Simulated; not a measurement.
# NiFeO2, r2SCAN: a self-consistent calculation at fixed positions

Program: an electronic-structure code (development build), plane waves with its own PAW datasets. The cell is a known structure type with other elements put in, then strained and with its atoms displaced. It was generated, and needn't be a real material.

## Input

Lengths are in Å, energies in eV and positions fractional. Keys for the starting density, mixing and convergence are left out.

```yaml
crystal:
  lattice:
    - [0.790852, -2.909694, 0.017644]
    - [5.248207, 2.886188, -0.107182]
    - [-0.032765, -1.579409, 2.593225]
  atoms:
    - { symbol: Ni, position: [0.007862, 0.997007, 6.2e-05], spin: 2.0 }
    - { symbol: Fe, position: [0.501727, 0.500733, 0.499602], spin: 4.0 }
    - { symbol: O, position: [0.109378, 0.332081, 0.108129] }
    - { symbol: O, position: [0.898239, 0.678499, 0.90013] }
kpoints:
  mp_grid: { grid: [7, 3, 7], shift: [0.5, 0.5, 0.0] }
magnetization:
  spin_polarized: true
scf:
  occupations: { method: fermi_dirac }
hamiltonian:
  pseudopotentials: { kind: paw }
  xc: r2scan
basis:
  ecutwfc: 500
```

## Result

- Free energy: -11467.5574 eV per cell, -2866.8894 eV per atom (its zero depends on the PAW datasets)
- Energy extrapolated to zero smearing: -11467.5302 eV per cell
- Valence electrons: 46
- k-points at the start of the run: 74
- Spin: collinear
- Total spin moment of the cell: about 5.9 μB

Electrons near each atom are the smooth valence density's integral over a sphere (radii in Å: Ni 1.38, Fe 1.40, O 0.95). The spheres may overlap, only waves up to 11 Å⁻¹ are summed, and the values aren't ionic charges. The spin moments are the program's own, from other spheres that don't overlap.

| Atom | Electrons | Spin moment, μB |
|---|---|---|
| Ni 1 | 17.68 | 1.06 |
| Fe 2 | 15.91 | 3.83 |
| O 3 | 5.79 | 0.30 |
| O 4 | 5.81 | 0.29 |

Long-wave Fourier components of the smooth valence density, as its integral over the cell times exp(-iG·r), in electrons:

| h k l | d, Å | Re | Im |
|---|---|---|---|
| 0 1 0 | 5.720 | -2.92 | 0.55 |
| 0 2 0 | 2.860 | 19.2 | 0.73 |
| 1 -1 1 | 2.595 | 8.25 | -0.92 |
| 1 0 0 | 2.587 | 8.63 | -0.66 |
| 0 0 1 | 2.576 | 8.65 | -0.20 |
| 0 1 -1 | 2.533 | 23.8 | 0.15 |
| 1 0 1 | 2.508 | 24.3 | -0.79 |
| 1 -1 0 | 2.467 | 23.4 | -0.88 |
| 1 1 0 | 2.260 | 14.4 | -0.12 |
| 1 -2 1 | 2.241 | 14.1 | -1.10 |
| 0 1 1 | 2.200 | 14.2 | 0.56 |
| 0 2 -1 | 2.121 | -4.09 | 0.78 |
| 1 1 1 | 2.082 | -4.07 | 0.30 |
| 1 -2 0 | 2.040 | -3.85 | -1.17 |

This state isn't known to be the ground state.
